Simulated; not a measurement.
# Mg2Mo2N4, PBE with spin-orbit coupling: a self-consistent calculation at fixed positions

Program: an electronic-structure code (development build), plane waves with its own PAW datasets. The cell matches entry 7208132 of the Crystallography Open Database, at 1.041 times its volume per atom.

## Input

Lengths are in Å, energies in eV and positions fractional. Keys for the starting density, mixing and convergence are left out.

```yaml
crystal:
  lattice:
    - [2.949958, 0.0, 0.0]
    - [-1.474974, 2.554743, 0.0]
    - [0.0, 0.0, 10.692183]
  atoms:
    - { symbol: Mg, position: [0.0, 0.0, 0.0] }
    - { symbol: Mg, position: [0.0, 0.0, 0.5] }
    - { symbol: Mo, position: [0.33333, 0.66667, 0.75], spin: 2, spin_axis: [0.0, 0.0, 1.0] }
    - { symbol: Mo, position: [0.66666, 0.33333, 0.25], spin: 2, spin_axis: [0.0, 0.0, 1.0] }
    - { symbol: "N", position: [0.33333, 0.66667, 0.1384] }
    - { symbol: "N", position: [0.66666, 0.33333, 0.6384] }
    - { symbol: "N", position: [0.33333, 0.66667, 0.3616] }
    - { symbol: "N", position: [0.66667, 0.33334, 0.8616] }
kpoints:
  mp_grid: { grid: [7, 7, 2], shift: [0.0, 0.0, 0.0] }
magnetization:
  noncollinear: true
  spin_orbit: true
scf:
  occupations: { method: gaussian, width: 0.1118 }
hamiltonian:
  pseudopotentials: { kind: paw_fr }
  xc: pbe
basis:
  ecutwfc: 420
```

## Result

- Free energy: -15304.4820 eV per cell, -1913.0603 eV per atom (its zero depends on the PAW datasets)
- Energy extrapolated to zero smearing: -15304.4814 eV per cell
- Valence electrons: 68
- k-points at the start of the run: 16
- Spin: spinor wavefunctions, with every site's spin moment under 0.01 μB

Electrons near each atom are the smooth valence density's integral over a sphere (radii in Å: Mg 1.40, Mo 1.40, N 1.02). The spheres may overlap, only waves up to 11 Å⁻¹ are summed, and the values aren't ionic charges.

| Atom | Electrons |
|---|---|
| Mg 1 | 9.38 |
| Mg 2 | 9.38 |
| Mo 3 | 13.36 |
| Mo 4 | 13.36 |
| N 5 | 5.06 |
| N 6 | 5.06 |
| N 7 | 5.06 |
| N 8 | 5.06 |

Long-wave Fourier components of the smooth valence density, as its integral over the cell times exp(-iG·r), in electrons:

| h k l | d, Å | Re | Im |
|---|---|---|---|
| 0 0 2 | 5.346 | -8.24 | 0.00 |
| 0 0 4 | 2.673 | 15.2 | 0.00 |
| 1 0 0 | 2.555 | 0.87 | 0.00 |
| 1 -1 0 | 2.555 | 0.87 | 0.00 |
| 0 1 0 | 2.555 | 0.87 | 0.00 |
| 1 0 1 | 2.485 | 3.05 | 0.00 |
| 1 0 -1 | 2.485 | -3.05 | 0.00 |
| 1 -1 1 | 2.485 | -3.05 | 0.00 |
| 1 -1 -1 | 2.485 | 3.05 | 0.00 |
| 0 1 1 | 2.485 | -3.05 | 0.00 |
| 0 1 -1 | 2.485 | 3.05 | 0.00 |
| 0 1 2 | 2.305 | 18.8 | 0.00 |
| 0 1 -2 | 2.305 | 18.8 | 0.00 |
| 1 0 2 | 2.305 | 18.8 | 0.00 |

This state isn't known to be the ground state.
